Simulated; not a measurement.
# LiAu, PBE0 with spin-orbit coupling: a self-consistent calculation at fixed positions

Program: an electronic-structure code (development build), plane waves with its own PAW datasets. The cell is a known structure type with other elements put in, at an estimated volume. It was generated, and needn't be a real material.

## Input

Lengths are in Å, energies in eV and positions fractional. Keys for the starting density, mixing and convergence are left out.

```yaml
crystal:
  lattice:
    - [3.145436, 0.0, 0.0]
    - [0.0, 3.145436, 0.0]
    - [0.0, 0.0, 3.145436]
  atoms:
    - { symbol: Li, position: [0.0, 0.0, 0.0] }
    - { symbol: Au, position: [0.5, 0.5, 0.5] }
kpoints:
  mp_grid: { grid: [3, 3, 3], shift: [0, 0, 0] }
magnetization:
  noncollinear: true
  spin_orbit: true
scf:
  occupations: { method: fermi_dirac }
hamiltonian:
  pseudopotentials: { kind: paw_fr }
  xc: pbe0
basis:
  ecutwfc: 420
```

## Result

The hybrid ran on the mesh above. Its free energy and density were then corrected to a 6×6×6 mesh, by adding the change that a PBE run showed between the two meshes.

- Free energy: -13368.6101 eV per cell, -6684.3050 eV per atom (its zero depends on the PAW datasets)
- Valence electrons: 22
- k-points at the start of the run: 4
- Spin: spinor wavefunctions, with every site's spin moment under 0.01 μB

Electrons near each atom are the smooth valence density's integral over a sphere (radii in Å: Li 1.40, Au 1.40). The spheres may overlap, only waves up to 11 Å⁻¹ are summed, and the values aren't ionic charges.

| Atom | Electrons |
|---|---|
| Li 1 | 2.96 |
| Au 2 | 17.81 |

Long-wave Fourier components of the smooth valence density, as its integral over the cell times exp(-iG·r), in electrons:

| h k l | d, Å | Re | Im |
|---|---|---|---|
| 0 0 1 | 3.145 | -10.3 | 0.00 |
| 0 1 0 | 3.145 | -10.3 | 0.00 |
| 1 0 0 | 3.145 | -10.3 | 0.00 |
| 0 1 1 | 2.224 | 9.88 | 0.00 |
| 0 1 -1 | 2.224 | 9.88 | 0.00 |
| 1 0 1 | 2.224 | 9.88 | 0.00 |
| 1 0 -1 | 2.224 | 9.88 | 0.00 |
| 1 1 0 | 2.224 | 9.88 | 0.00 |
| 1 -1 0 | 2.224 | 9.88 | 0.00 |
| 1 1 1 | 1.816 | -4.48 | 0.00 |
| 1 1 -1 | 1.816 | -4.48 | 0.00 |
| 1 -1 1 | 1.816 | -4.48 | 0.00 |
| 1 -1 -1 | 1.816 | -4.48 | 0.00 |
| 0 0 2 | 1.573 | 5.56 | 0.00 |

This state isn't known to be the ground state.
